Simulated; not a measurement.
# Pb2Bi2Au2O4, r2SCAN: a self-consistent calculation at fixed positions

Program: an electronic-structure code (development build), plane waves with its own PAW datasets. The cell is a known structure type with other elements put in, then strained and with its atoms displaced. It was generated, and needn't be a real material.

## Input

Lengths are in Å, energies in eV and positions fractional. Keys for the starting density, mixing and convergence are left out.

```yaml
crystal:
  lattice:
    - [-5.475105, -0.084846, 0.007681]
    - [-0.084062, -5.591063, -0.053854]
    - [2.729073, 0.102435, 6.168542]
  atoms:
    - { symbol: Pb, position: [0.417024, 0.724975, 0.756202] }
    - { symbol: Pb, position: [0.573897, 0.262825, 0.209863] }
    - { symbol: Bi, position: [0.039776, 0.735071, 0.176436] }
    - { symbol: Bi, position: [0.890439, 0.253102, 0.798663] }
    - { symbol: Au, position: [0.809019, 0.725138, 0.50044] }
    - { symbol: Au, position: [0.289844, 0.21177, 0.479931] }
    - { symbol: O, position: [0.759901, 0.99147, 0.993987] }
    - { symbol: O, position: [0.230142, 0.520788, 0.014212] }
    - { symbol: O, position: [0.265389, 0.932858, 0.999802] }
    - { symbol: O, position: [0.726698, 0.503283, 0.980526] }
kpoints:
  mp_grid: { grid: [4, 3, 3], shift: [0.0, 0.0, 0.0] }
magnetization:
  spin_polarized: false
scf:
  occupations: { method: fermi_dirac }
  lower_state_search: "off"
hamiltonian:
  pseudopotentials: { kind: paw }
  xc: r2scan
basis:
  ecutwfc: 500
```

## Result

- Free energy: -77261.0639 eV per cell, -7726.1064 eV per atom (its zero depends on the PAW datasets)
- Energy extrapolated to zero smearing: -77261.0535 eV per cell
- Valence electrons: 120
- k-points at the start of the run: 19
- Spin: not polarised

Electrons near each atom are the smooth valence density's integral over a sphere (radii in Å: Pb 1.40, Bi 1.40, Au 1.40, O 0.95). The spheres may overlap, only waves up to 11 Å⁻¹ are summed, and the values aren't ionic charges.

| Atom | Electrons |
|---|---|
| Pb 1 | 11.98 |
| Pb 2 | 11.90 |
| Bi 3 | 12.92 |
| Bi 4 | 12.60 |
| Au 5 | 17.83 |
| Au 6 | 17.83 |
| O 7 | 5.70 |
| O 8 | 5.68 |
| O 9 | 5.56 |
| O 10 | 5.77 |

Long-wave Fourier components of the smooth valence density, as its integral over the cell times exp(-iG·r), in electrons:

| h k l | d, Å | Re | Im |
|---|---|---|---|
| 0 0 1 | 6.171 | 1.59 | -0.61 |
| 0 1 0 | 5.588 | -3.05 | 3.64 |
| 1 0 0 | 5.009 | 2.39 | 3.18 |
| 1 0 -1 | 4.997 | 5.36 | 3.39 |
| 0 1 -1 | 4.183 | -0.32 | 2.75 |
| 0 1 1 | 4.103 | -3.98 | 1.74 |
| 1 1 -1 | 3.793 | 2.38 | -6.48 |
| 1 1 0 | 3.768 | -7.24 | 6.09 |
| 1 -1 0 | 3.693 | 5.63 | -14.6 |
| 1 -1 -1 | 3.661 | 0.69 | 14.5 |
| 1 0 1 | 3.294 | -0.30 | 0.93 |
| 1 0 -2 | 3.284 | 6.16 | -1.68 |
| 0 0 2 | 3.086 | 16.0 | -1.38 |
| 1 1 -2 | 2.874 | -46.3 | 5.71 |

This state isn't known to be the ground state.
